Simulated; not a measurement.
# F9Co3Cs3, a composed functional: a self-consistent calculation at fixed positions

Program: an electronic-structure code (development build), plane waves with its own PAW datasets. The cell is a slab in vacuum. It was generated, and needn't be a real material.

## Input

Lengths are in Å, energies in eV and positions fractional. Keys for the starting density, mixing and convergence are left out.

```yaml
crystal:
  lattice:
    - [8.334323, 0.0, 0.0]
    - [2.321198, -5.720346, 0.0]
    - [0.0, 0.0, 21.36600664]
  atoms:
    - { symbol: F, position: [0.560767, 0.378852, 0.57153161] }
    - { symbol: F, position: [0.618742, 0.071856, 0.48297425] }
    - { symbol: F, position: [0.547506, 0.903055, 0.57271809] }
    - { symbol: F, position: [0.172335, 0.337178, 0.59145664] }
    - { symbol: F, position: [0.233145, 0.114037, 0.4733185] }
    - { symbol: F, position: [0.26496, 0.568229, 0.48191484] }
    - { symbol: Co, position: [0.414585, 0.211004, 0.52101452] }
    - { symbol: Cs, position: [0.983264, 0.969563, 0.3978282] }
    - { symbol: F, position: [0.880954, 0.713986, 0.53882298] }
    - { symbol: F, position: [0.96665, 0.47525, 0.41207873] }
    - { symbol: F, position: [0.896294, 0.252214, 0.53836132] }
    - { symbol: Co, position: [0.071714, 0.380429, 0.4853848] }
    - { symbol: Co, position: [0.74419, 0.071458, 0.55188102] }
    - { symbol: Cs, position: [0.605662, 0.654268, 0.45306039] }
    - { symbol: Cs, position: [0.208452, 0.834679, 0.6021718] }
kpoints:
  mp_grid: { grid: [3, 3, 1], shift: [0.0, 0.0, 0.0] }
magnetization:
  spin_polarized: false
scf:
  occupations: { method: fermi_dirac }
  lower_state_search: "off"
hamiltonian:
  pseudopotentials: { kind: paw }
  xc: { exchange: { b88: 0.27, rpbe: 0.73 }, correlation: pbe }
efield:
  axis: 3
  dipole_correction: true
basis:
  ecutwfc: 420
```

## Result

- Free energy: -39739.8314 eV per cell, -2649.3221 eV per atom (its zero depends on the PAW datasets)
- Energy extrapolated to zero smearing: -39739.5577 eV per cell
- Valence electrons: 141
- k-points at the start of the run: 5
- Spin: not polarised

Electrons near each atom are the smooth valence density's integral over a sphere (radii in Å: F 0.96, Co 1.39, Cs 1.40). The spheres may overlap, only waves up to 11 Å⁻¹ are summed, and the values aren't ionic charges.

| Atom | Electrons |
|---|---|
| F 1 | 6.66 |
| F 2 | 6.82 |
| F 3 | 6.65 |
| F 4 | 6.60 |
| F 5 | 6.78 |
| F 6 | 6.65 |
| Co 7 | 16.66 |
| Cs 8 | 6.68 |
| F 9 | 6.64 |
| F 10 | 6.74 |
| F 11 | 6.65 |
| Co 12 | 17.23 |
| Co 13 | 16.77 |
| Cs 14 | 6.71 |
| Cs 15 | 6.70 |

Long-wave Fourier components of the smooth valence density, as its integral over the cell times exp(-iG·r), in electrons:

| h k l | d, Å | Re | Im |
|---|---|---|---|
| 0 0 1 | 21.366 | -131 | 10.6 |
| 0 0 2 | 10.683 | 103 | -19.2 |
| 1 0 0 | 7.723 | 6.04 | -1.25 |
| 1 0 1 | 7.263 | -4.29 | -8.48 |
| 1 0 -1 | 7.263 | -3.75 | 10.0 |
| 0 0 3 | 7.122 | -68.5 | 24.1 |
| 1 0 2 | 6.259 | 2.23 | 15.4 |
| 1 0 -2 | 6.259 | -3.80 | -15.4 |
| 1 1 0 | 5.744 | -25.2 | 17.4 |
| 0 1 0 | 5.720 | 5.68 | -32.1 |
| 1 1 1 | 5.547 | 18.7 | -15.5 |
| 1 1 -1 | 5.547 | 32.3 | -18.7 |
| 0 1 1 | 5.526 | -0.43 | 37.7 |
| 0 1 -1 | 5.526 | -8.94 | 26.0 |

This state isn't known to be the ground state.
